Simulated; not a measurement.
# PbSi3La, r2SCAN: a self-consistent calculation at fixed positions

Program: an electronic-structure code (development build), plane waves with its own PAW datasets. The cell is a known structure type with other elements put in, then strained and with its atoms displaced. It was generated, and needn't be a real material.

## Input

Lengths are in Å, energies in eV and positions fractional. Keys for the starting density, mixing and convergence are left out.

```yaml
crystal:
  lattice:
    - [0.039566, 4.528291, -0.010622]
    - [4.556843, 0.039566, -0.004827]
    - [2.30375, 2.296131, -5.227725]
  atoms:
    - { symbol: Pb, position: [0.001217, 0.994668, 0.990416] }
    - { symbol: Si, position: [0.759499, 0.750075, 0.467565] }
    - { symbol: Si, position: [0.610199, 0.139958, 0.77865] }
    - { symbol: Si, position: [0.125962, 0.612064, 0.787155] }
    - { symbol: La, position: [0.346889, 0.361493, 0.290944] }
kpoints:
  mp_grid: { grid: [4, 4, 4], shift: [0.0, 0.5, 0.5] }
magnetization:
  spin_polarized: false
scf:
  occupations: { method: gaussian, width: 0.0775 }
  lower_state_search: "off"
hamiltonian:
  pseudopotentials: { kind: paw }
  xc: r2scan
basis:
  ecutwfc: 500
```

## Result

- Free energy: -20100.2472 eV per cell, -4020.0494 eV per atom (its zero depends on the PAW datasets)
- Energy extrapolated to zero smearing: -20100.2435 eV per cell
- Valence electrons: 37
- k-points at the start of the run: 32
- Spin: not polarised

Electrons near each atom are the smooth valence density's integral over a sphere (radii in Å: Pb 1.40, Si 1.40, La 1.40). The spheres may overlap, only waves up to 11 Å⁻¹ are summed, and the values aren't ionic charges.

| Atom | Electrons |
|---|---|
| Pb 1 | 12.57 |
| Si 2 | 3.28 |
| Si 3 | 3.33 |
| Si 4 | 3.34 |
| La 5 | 8.19 |

Long-wave Fourier components of the smooth valence density, as its integral over the cell times exp(-iG·r), in electrons:

| h k l | d, Å | Re | Im |
|---|---|---|---|
| 0 0 1 | 5.220 | 7.60 | -1.92 |
| 0 1 1 | 4.179 | 6.80 | 3.69 |
| 0 1 0 | 4.173 | 5.57 | -2.54 |
| 1 0 1 | 4.161 | 6.30 | 2.85 |
| 1 0 0 | 4.147 | 6.29 | -3.17 |
| 1 1 1 | 3.240 | 11.2 | 1.38 |
| 1 -1 0 | 3.184 | 11.0 | -0.13 |
| 0 1 2 | 2.768 | 9.66 | 2.93 |
| 1 0 2 | 2.765 | 9.73 | 3.01 |
| 0 1 -1 | 2.763 | 9.54 | -2.33 |
| 1 1 2 | 2.759 | 4.61 | -4.01 |
| 1 0 -1 | 2.753 | 9.69 | -2.36 |
| 1 1 0 | 2.747 | 5.12 | 5.07 |
| 1 -1 1 | 2.720 | 5.24 | -4.70 |

This state isn't known to be the ground state.
